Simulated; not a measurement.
# Os2MoNaF6, revPBE: a self-consistent calculation at fixed positions

Program: an electronic-structure code (development build), plane waves with its own PAW datasets. The cell is a known structure type with other elements put in, at an estimated volume. It was generated, and needn't be a real material.

## Input

Lengths are in Å, energies in eV and positions fractional. Keys for the starting density, mixing and convergence are left out.

```yaml
crystal:
  lattice:
    - [0.0, 3.817585, 3.817585]
    - [3.817585, 0.0, 3.817585]
    - [3.817585, 3.817585, 0.0]
  atoms:
    - { symbol: Os, position: [0.25, 0.25, 0.25] }
    - { symbol: Os, position: [0.75, 0.75, 0.75] }
    - { symbol: Mo, position: [0.0, 0.0, 0.0] }
    - { symbol: Na, position: [0.5, 0.5, 0.5] }
    - { symbol: F, position: [0.765, 0.235, 0.235] }
    - { symbol: F, position: [0.235, 0.765, 0.235] }
    - { symbol: F, position: [0.235, 0.765, 0.765] }
    - { symbol: F, position: [0.765, 0.235, 0.765] }
    - { symbol: F, position: [0.235, 0.235, 0.765] }
    - { symbol: F, position: [0.765, 0.765, 0.235] }
kpoints:
  mp_grid: { grid: [4, 4, 4], shift: [0.0, 0.0, 0.0] }
magnetization:
  spin_polarized: false
scf:
  occupations: { method: tetrahedron }
  lower_state_search: "off"
hamiltonian:
  pseudopotentials: { kind: paw }
  xc: revpbe
basis:
  ecutwfc: 420
```

## Result

- Free energy: -34076.8666 eV per cell, -3407.6867 eV per atom (its zero depends on the PAW datasets)
- Valence electrons: 97
- k-points at the start of the run: 8
- Spin: not polarised

Electrons near each atom are the smooth valence density's integral over a sphere (radii in Å: Os 1.40, Mo 1.40, Na 1.40, F 0.96). The spheres may overlap, only waves up to 11 Å⁻¹ are summed, and the values aren't ionic charges.

| Atom | Electrons |
|---|---|
| Os 1 | 14.39 |
| Os 2 | 14.39 |
| Mo 3 | 15.30 |
| Na 4 | 9.30 |
| F 5 | 6.84 |
| F 6 | 6.84 |
| F 7 | 6.84 |
| F 8 | 6.84 |
| F 9 | 6.84 |
| F 10 | 6.84 |

Long-wave Fourier components of the smooth valence density, as its integral over the cell times exp(-iG·r), in electrons:

| h k l | d, Å | Re | Im |
|---|---|---|---|
| 0 0 1 | 4.408 | 6.02 | 0.00 |
| 0 1 0 | 4.408 | 6.02 | 0.00 |
| 1 0 0 | 4.408 | 6.02 | 0.00 |
| 1 1 1 | 4.408 | 6.02 | 0.00 |
| 0 1 1 | 3.818 | 6.40 | 0.00 |
| 1 0 1 | 3.818 | 6.40 | 0.00 |
| 1 1 0 | 3.818 | 6.40 | 0.00 |
| 0 1 -1 | 2.699 | 19.6 | 0.00 |
| 1 0 -1 | 2.699 | 19.6 | 0.00 |
| 1 1 2 | 2.699 | 19.6 | 0.00 |
| 1 2 1 | 2.699 | 19.6 | 0.00 |
| 1 -1 0 | 2.699 | 19.6 | 0.00 |
| 2 1 1 | 2.699 | 19.6 | 0.00 |
| 0 1 2 | 2.302 | -1.13 | 0.00 |

This state isn't known to be the ground state.
